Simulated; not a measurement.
# Sn7GeSr2, r2SCAN: a self-consistent calculation at fixed positions

Program: an electronic-structure code (development build), plane waves with its own PAW datasets. The cell is a crystal's, with a point defect. It was generated, and needn't be a real material.

## Input

Lengths are in Å, energies in eV and positions fractional. Keys for the starting density, mixing and convergence are left out.

```yaml
crystal:
  lattice:
    - [4.517653, 0.056733, -0.009836]
    - [2.152116, -8.57917, -0.056837]
    - [0.015038, -0.042201, -6.814564]
  atoms:
    - { symbol: Sn, position: [0.104866, 0.641804, 0.956413] }
    - { symbol: Sn, position: [0.791281, 0.379636, 0.440725] }
    - { symbol: Sn, position: [0.781701, 0.394557, 0.984067] }
    - { symbol: Sn, position: [0.12053, 0.597364, 0.574486] }
    - { symbol: Ge, position: [0.544749, 0.792376, 0.746907] }
    - { symbol: Sn, position: [0.428083, 0.17882, 0.234696] }
    - { symbol: Sn, position: [0.973588, 0.991496, 0.031688] }
    - { symbol: Sn, position: [0.017031, 0.966245, 0.481393] }
    - { symbol: Sr, position: [0.397239, 0.223012, 0.749367] }
    - { symbol: Sr, position: [0.553968, 0.771206, 0.249179] }
kpoints:
  mp_grid: { grid: [4, 2, 3], shift: [0.5, 0.0, 0.0] }
magnetization:
  spin_polarized: false
scf:
  occupations: { method: gaussian, width: 0.0125 }
  lower_state_search: "off"
hamiltonian:
  pseudopotentials: { kind: paw }
  xc: r2scan
basis:
  ecutwfc: 500
```

## Result

- Free energy: -53684.6890 eV per cell, -5368.4689 eV per atom (its zero depends on the PAW datasets)
- Energy extrapolated to zero smearing: -53684.6885 eV per cell
- Valence electrons: 132
- k-points at the start of the run: 12
- Spin: not polarised

Electrons near each atom are the smooth valence density's integral over a sphere (radii in Å: Sn 1.40, Ge 1.40, Sr 1.40). The spheres may overlap, only waves up to 11 Å⁻¹ are summed, and the values aren't ionic charges.

| Atom | Electrons |
|---|---|
| Sn 1 | 12.39 |
| Sn 2 | 12.25 |
| Sn 3 | 12.25 |
| Sn 4 | 12.35 |
| Ge 5 | 12.72 |
| Sn 6 | 12.23 |
| Sn 7 | 12.25 |
| Sn 8 | 12.20 |
| Sr 9 | 8.11 |
| Sr 10 | 8.12 |

Long-wave Fourier components of the smooth valence density, as its integral over the cell times exp(-iG·r), in electrons:

| h k l | d, Å | Re | Im |
|---|---|---|---|
| 0 1 0 | 8.605 | -1.02 | 5.24 |
| 0 0 1 | 6.814 | 2.44 | 2.29 |
| 0 1 1 | 5.374 | -13.8 | -9.05 |
| 0 1 -1 | 5.310 | 15.2 | 9.13 |
| 1 0 0 | 4.396 | 9.68 | 4.23 |
| 1 1 0 | 4.342 | 6.17 | 0.99 |
| 0 2 0 | 4.303 | -4.31 | 3.18 |
| 1 0 1 | 3.696 | 5.12 | 3.60 |
| 1 0 -1 | 3.692 | -5.40 | 2.49 |
| 1 1 1 | 3.674 | -1.72 | -2.83 |
| 0 2 1 | 3.658 | -2.44 | -9.44 |
| 1 1 -1 | 3.649 | 2.88 | 6.62 |
| 0 2 -1 | 3.618 | -3.03 | 0.80 |
| 1 -1 0 | 3.593 | -11.4 | -12.0 |

This state isn't known to be the ground state.
